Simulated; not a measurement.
# O6W2, r2SCAN +U: a self-consistent calculation at fixed positions

Program: an electronic-structure code (development build), plane waves with its own PAW datasets. The cell is strained, with displaced atoms. It was generated, and needn't be a real material.

## Input

Lengths are in Å, energies in eV and positions fractional. Keys for the starting density, mixing and convergence are left out.

```yaml
crystal:
  lattice:
    - [5.7079026, -0.16291948, 0.06297189]
    - [-0.16291948, 5.59380745, 0.18706673]
    - [0.04243068, 0.12604622, 3.78649517]
  atoms:
    - { symbol: O, position: [0.25802605, 0.24341087, 0.46200299] }
    - { symbol: O, position: [0.75212707, 0.75036567, 0.51842952] }
    - { symbol: W, position: [0.24633957, 0.24702155, 0.93243208], spin: 1.0 }
    - { symbol: W, position: [0.75054609, 0.73611534, 0.0531199], spin: 1.0 }
    - { symbol: O, position: [0.00011757, 0.01177989, 0.99031101] }
    - { symbol: O, position: [0.50484954, 0.99747022, 0.00594036] }
    - { symbol: O, position: [0.49801486, 0.50040148, 0.99838727] }
    - { symbol: O, position: [0.99672088, 0.51267624, 0.00451403] }
kpoints:
  mp_grid: { grid: [3, 3, 5], shift: [0.0, 0.5, 0.0] }
magnetization:
  spin_polarized: true
scf:
  occupations: { method: gaussian, width: 0.1105 }
hamiltonian:
  pseudopotentials: { kind: paw }
  xc: r2scan
  hubbard:
    projectors: all-electron-ortho-atomic
    sites: [{ species: W, l: d, u_eff: 3.46 }]
basis:
  ecutwfc: 500
```

## Result

- Free energy: -24199.1140 eV per cell, -3024.8893 eV per atom (its zero depends on the PAW datasets)
- Energy extrapolated to zero smearing: -24199.1140 eV per cell
- Valence electrons: 64
- k-points at the start of the run: 23
- Spin: collinear, with every site's spin moment under 0.01 μB

Electrons near each atom are the smooth valence density's integral over a sphere (radii in Å: O 0.95, W 1.40). The spheres may overlap, only waves up to 11 Å⁻¹ are summed, and the values aren't ionic charges.

| Atom | Electrons |
|---|---|
| O 1 | 5.86 |
| O 2 | 5.88 |
| W 3 | 12.94 |
| W 4 | 13.02 |
| O 5 | 5.78 |
| O 6 | 5.63 |
| O 7 | 5.77 |
| O 8 | 5.68 |

Long-wave Fourier components of the smooth valence density, as the integral over the cell of the density times exp(-iG·r), in electrons:

| h k l | d, Å | Re | Im |
|---|---|---|---|
| 1 0 0 | 5.699 | 0.04 | 0.24 |
| 0 1 0 | 5.577 | -0.46 | 0.12 |
| 1 -1 0 | 4.109 | 28.5 | -1.18 |
| 1 1 0 | 3.874 | -27.6 | -0.98 |
| 0 0 1 | 3.779 | 26.2 | 0.13 |
| 0 1 1 | 3.232 | 3.30 | 0.68 |
| 1 0 1 | 3.187 | 4.26 | 0.72 |
| 1 0 -1 | 3.114 | -3.51 | -0.07 |
| 0 1 -1 | 3.035 | -4.43 | -0.19 |
| 2 0 0 | 2.850 | -4.50 | 0.29 |
| 1 -1 -1 | 2.827 | 3.94 | -0.63 |
| 1 1 1 | 2.796 | -3.47 | -0.31 |
| 0 2 0 | 2.789 | -4.37 | -2.99 |
| 1 -1 1 | 2.739 | 3.14 | 0.62 |

This state isn't known to be the ground state.
